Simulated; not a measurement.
# Br2K4Cr, r2SCAN +U: a self-consistent calculation at fixed positions

Program: an electronic-structure code (development build), plane waves with its own PAW datasets. The cell is a known structure type with other elements put in, at an estimated volume. It was generated, and needn't be a real material.

## Input

Lengths are in Å, energies in eV and positions fractional. Keys for the starting density, mixing and convergence are left out.

```yaml
crystal:
  lattice:
    - [5.930456, 0.0, 0.0]
    - [-2.965228, 5.135926, 0.0]
    - [0.0, -3.423947, 8.890728]
  atoms:
    - { symbol: Br, position: [0.07885, 0.1577, 0.23655] }
    - { symbol: Br, position: [0.92115, 0.8423, 0.76345] }
    - { symbol: K, position: [0.37662, 0.75324, 0.12986] }
    - { symbol: K, position: [0.62338, 0.24676, 0.87014] }
    - { symbol: K, position: [0.20862, 0.41724, 0.62586] }
    - { symbol: K, position: [0.79138, 0.58276, 0.37414] }
    - { symbol: Cr, position: [0.0, 0.0, 0.0] }
kpoints:
  mp_grid: { grid: [4, 4, 2], shift: [0.0, 0.5, 0.5] }
magnetization:
  spin_polarized: false
scf:
  occupations: { method: fermi_dirac }
  lower_state_search: "off"
hamiltonian:
  pseudopotentials: { kind: paw }
  xc: r2scan
  hubbard: { projectors: atomic, sites: [{ species: Cr, l: d, u_eff: 1.02 }] }
basis:
  ecutwfc: 500
```

## Result

- Free energy: -15137.3463 eV per cell, -2162.4780 eV per atom (its zero depends on the PAW datasets)
- Energy extrapolated to zero smearing: -15137.2845 eV per cell
- Valence electrons: 64
- k-points at the start of the run: 10
- Spin: not polarised

Electrons near each atom are the smooth valence density's integral over a sphere (radii in Å: Br 1.40, K 1.40, Cr 1.40). The spheres may overlap, only waves up to 11 Å⁻¹ are summed, and the values aren't ionic charges.

| Atom | Electrons |
|---|---|
| Br 1 | 6.35 |
| Br 2 | 6.35 |
| K 3 | 7.84 |
| K 4 | 7.84 |
| K 5 | 7.81 |
| K 6 | 7.81 |
| Cr 7 | 13.85 |

Eigenvalues of the Hubbard occupation matrices (for one spin):

- Cr 7 3d: 0.20 0.20 0.79 0.94 0.94

Long-wave Fourier components of the smooth valence density, as its integral over the cell times exp(-iG·r), in electrons:

| h k l | d, Å | Re | Im |
|---|---|---|---|
| 0 0 1 | 8.891 | 14.1 | 0.00 |
| 0 1 -1 | 5.043 | 14.6 | 0.00 |
| 1 0 0 | 5.043 | 14.6 | 0.00 |
| 1 -1 0 | 5.043 | 14.6 | 0.00 |
| 0 1 0 | 4.793 | 6.02 | 0.00 |
| 1 0 -1 | 4.793 | 6.01 | 0.00 |
| 1 -1 1 | 4.793 | 6.01 | 0.00 |
| 0 0 2 | 4.445 | 1.65 | 0.00 |
| 0 1 -2 | 4.069 | 1.55 | 0.00 |
| 1 0 1 | 4.069 | 1.54 | 0.00 |
| 1 -1 -1 | 4.069 | 1.54 | 0.00 |
| 0 1 1 | 3.700 | 24.5 | 0.00 |
| 1 0 -2 | 3.700 | 24.5 | 0.00 |
| 1 -1 2 | 3.700 | 24.5 | 0.00 |

This state isn't known to be the ground state.
